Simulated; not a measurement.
# Th2TeN2, r2SCAN: a self-consistent calculation at fixed positions

Program: an electronic-structure code (development build), plane waves with its own PAW datasets. The cell is strained, with displaced atoms. It was generated, and needn't be a real material.

## Input

Lengths are in Å, energies in eV and positions fractional. Keys for the starting density, mixing and convergence are left out.

```yaml
crystal:
  lattice:
    - [0.021883, 4.086484, 0.002436]
    - [4.111702, 0.021883, 0.06332]
    - [1.96615, 2.050312, -6.537733]
  atoms:
    - { symbol: Th, position: [0.378063, 0.36231, 0.295677] }
    - { symbol: Th, position: [0.682695, 0.645501, 0.68727] }
    - { symbol: Te, position: [0.015757, 0.990281, 0.979679] }
    - { symbol: "N", position: [0.278564, 0.790219, 0.46903] }
    - { symbol: "N", position: [0.735052, 0.268401, 0.498955] }
kpoints:
  mp_grid: { grid: [5, 5, 3], shift: [0.0, 0.5, 0.0] }
magnetization:
  spin_polarized: false
scf:
  occupations: { method: gaussian, width: 0.104 }
  lower_state_search: "off"
hamiltonian:
  pseudopotentials: { kind: paw }
  xc: r2scan
basis:
  ecutwfc: 500
```

## Result

- Free energy: -34263.1224 eV per cell, -6852.6245 eV per atom (its zero depends on the PAW datasets)
- Energy extrapolated to zero smearing: -34263.1224 eV per cell
- Valence electrons: 50
- k-points at the start of the run: 38
- Spin: not polarised

Electrons near each atom are the smooth valence density's integral over a sphere (radii in Å: Th 1.40, Te 1.40, N 1.02). The spheres may overlap, only waves up to 11 Å⁻¹ are summed, and the values aren't ionic charges.

| Atom | Electrons |
|---|---|
| Th 1 | 8.63 |
| Th 2 | 8.57 |
| Te 3 | 14.26 |
| N 4 | 4.93 |
| N 5 | 4.95 |

Long-wave Fourier components of the smooth valence density, as its integral over the cell times exp(-iG·r), in electrons:

| h k l | d, Å | Re | Im |
|---|---|---|---|
| 0 0 1 | 6.568 | -1.65 | 0.50 |
| 0 1 0 | 3.957 | 4.70 | 0.80 |
| 1 0 0 | 3.903 | 3.71 | 0.19 |
| 1 0 1 | 3.901 | 5.19 | 1.30 |
| 0 1 1 | 3.889 | 5.48 | 1.98 |
| 0 0 2 | 3.284 | 10.2 | 3.34 |
| 0 1 -1 | 3.044 | 15.9 | -0.89 |
| 1 0 -1 | 2.989 | 18.0 | -4.15 |
| 1 0 2 | 2.986 | 17.0 | 0.92 |
| 0 1 2 | 2.952 | 15.2 | 3.50 |
| 1 1 1 | 2.913 | 9.39 | 0.53 |
| 1 -1 0 | 2.882 | 9.11 | -3.62 |
| 1 1 0 | 2.686 | 13.0 | -1.38 |
| 1 -1 1 | 2.660 | 13.0 | 1.46 |

This state isn't known to be the ground state.
